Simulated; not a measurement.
# ErCo5, PBE: a self-consistent calculation at fixed positions

Program: an electronic-structure code (development build), plane waves with its own PAW datasets. The cell is a known structure type with other elements put in, at an estimated volume. It was generated, and needn't be a real material.

## Input

Lengths are in Å, energies in eV and positions fractional. Keys for the starting density, mixing and convergence are left out.

```yaml
crystal:
  lattice:
    - [2.47590254, 4.2883854, 0.0]
    - [-2.47590254, 4.2883854, 0.0]
    - [0.0, 0.0, 4.01128288]
  atoms:
    - { symbol: Er, position: [0.0, 0.0, 0.0], spin: 3.0 }
    - { symbol: Co, position: [0.5, 0.5, 0.5], spin: 3.0 }
    - { symbol: Co, position: [0.5, 0.0, 0.5], spin: 3.0 }
    - { symbol: Co, position: [0.0, 0.5, 0.5], spin: 3.0 }
    - { symbol: Co, position: [0.3333, 0.3334, 0.0], spin: 3.0 }
    - { symbol: Co, position: [0.6666, 0.6667, 0.0], spin: 3.0 }
kpoints:
  mp_grid: { grid: [4, 4, 5], shift: [0.0, 0.0, 0.5] }
magnetization:
  spin_polarized: true
scf:
  occupations: { method: fermi_dirac }
hamiltonian:
  pseudopotentials: { kind: paw }
  xc: pbe
basis:
  ecutwfc: 420
```

## Result

- Free energy: -37718.5735 eV per cell, -6286.4289 eV per atom (its zero depends on the PAW datasets)
- Energy extrapolated to zero smearing: -37718.3967 eV per cell
- Valence electrons: 107
- k-points at the start of the run: 42 (the crystal's symmetry wasn't imposed)
- Spin: collinear
- Total spin moment of the cell: about 10.2 μB

Electrons near each atom are the smooth valence density's integral over a sphere (radii in Å: Er 1.40, Co 1.39). The spheres may overlap, only waves up to 11 Å⁻¹ are summed, and the values aren't ionic charges. The spin moments are the program's own, from other spheres that don't overlap.

| Atom | Electrons | Spin moment, μB |
|---|---|---|
| Er 1 | 19.97 | 2.53 |
| Co 2 | 16.82 | 1.65 |
| Co 3 | 16.82 | 1.66 |
| Co 4 | 16.82 | 1.65 |
| Co 5 | 16.82 | 1.64 |
| Co 6 | 16.82 | 1.64 |

Long-wave Fourier components of the smooth valence density, as its integral over the cell times exp(-iG·r), in electrons:

| h k l | d, Å | Re | Im |
|---|---|---|---|
| 0 1 0 | 4.288 | -11.6 | 0.00 |
| 1 0 0 | 4.288 | -11.6 | 0.00 |
| 1 1 0 | 4.288 | -11.6 | 0.00 |
| 0 0 1 | 4.011 | 2.77 | 0.00 |
| 0 1 1 | 2.929 | 14.2 | 0.00 |
| 0 1 -1 | 2.929 | 14.2 | 0.00 |
| 1 0 1 | 2.929 | 14.2 | 0.00 |
| 1 0 -1 | 2.929 | 14.2 | 0.00 |
| 1 1 1 | 2.929 | 14.2 | 0.00 |
| 1 1 -1 | 2.929 | 14.2 | 0.00 |
| 1 -1 0 | 2.476 | 23.7 | 0.01 |
| 1 2 0 | 2.476 | 23.7 | -0.01 |
| 2 1 0 | 2.476 | 23.7 | 0.01 |
| 0 2 0 | 2.144 | 31.1 | 0.01 |

This state isn't known to be the ground state. An open f shell has many self-consistent states, and a run often ends in a higher one.
